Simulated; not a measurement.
# ErRu3, PBE: a self-consistent calculation at fixed positions

Program: an electronic-structure code (development build), plane waves with its own PAW datasets. The cell is a known structure type with other elements put in, then strained and with its atoms displaced. It was generated, and needn't be a real material.

## Input

Lengths are in Å, energies in eV and positions fractional. Keys for the starting density, mixing and convergence are left out.

```yaml
crystal:
  lattice:
    - [4.119798, -0.069779, -0.00591]
    - [-0.069779, 4.067024, 0.026786]
    - [-0.00591, 0.026786, 4.12122]
  atoms:
    - { symbol: Er, position: [0.976722, 0.043622, 0.038423] }
    - { symbol: Ru, position: [0.985119, 0.48514, 0.499256] }
    - { symbol: Ru, position: [0.447471, 0.039012, 0.468984] }
    - { symbol: Ru, position: [0.427087, 0.563874, 0.035622] }
kpoints:
  mp_grid: { grid: [5, 5, 5], shift: [0.0, 0.0, 0.0] }
magnetization:
  spin_polarized: false
scf:
  occupations: { method: fermi_dirac }
  lower_state_search: "off"
hamiltonian:
  pseudopotentials: { kind: paw }
  xc: pbe
basis:
  ecutwfc: 420
```

## Result

- Free energy: -29720.6346 eV per cell, -7430.1586 eV per atom (its zero depends on the PAW datasets)
- Energy extrapolated to zero smearing: -29720.3750 eV per cell
- Valence electrons: 70
- k-points at the start of the run: 63
- Spin: not polarised

Electrons near each atom are the smooth valence density's integral over a sphere (radii in Å: Er 1.40, Ru 1.40). The spheres may overlap, only waves up to 11 Å⁻¹ are summed, and the values aren't ionic charges.

| Atom | Electrons |
|---|---|
| Er 1 | 20.41 |
| Ru 2 | 15.10 |
| Ru 3 | 15.11 |
| Ru 4 | 15.09 |

Long-wave Fourier components of the smooth valence density, as its integral over the cell times exp(-iG·r), in electrons:

| h k l | d, Å | Re | Im |
|---|---|---|---|
| 0 0 1 | 4.121 | 4.60 | -9.25 |
| 1 0 0 | 4.118 | 6.85 | -5.65 |
| 0 1 0 | 4.065 | 5.17 | -4.01 |
| 1 -1 0 | 2.943 | 1.85 | 7.91 |
| 1 0 -1 | 2.917 | 5.88 | -0.11 |
| 0 1 1 | 2.913 | 4.75 | -0.13 |
| 1 0 1 | 2.909 | 3.83 | 0.25 |
| 0 1 -1 | 2.875 | 5.86 | 5.98 |
| 1 1 0 | 2.845 | 4.90 | -3.76 |
| 1 -1 -1 | 2.408 | 27.8 | 17.0 |
| 1 -1 1 | 2.383 | 30.7 | 11.8 |
| 1 1 1 | 2.349 | 32.6 | -2.09 |
| 1 1 -1 | 2.333 | 33.2 | 3.88 |
| 0 0 2 | 2.061 | 26.3 | -5.19 |

This state isn't known to be the ground state.
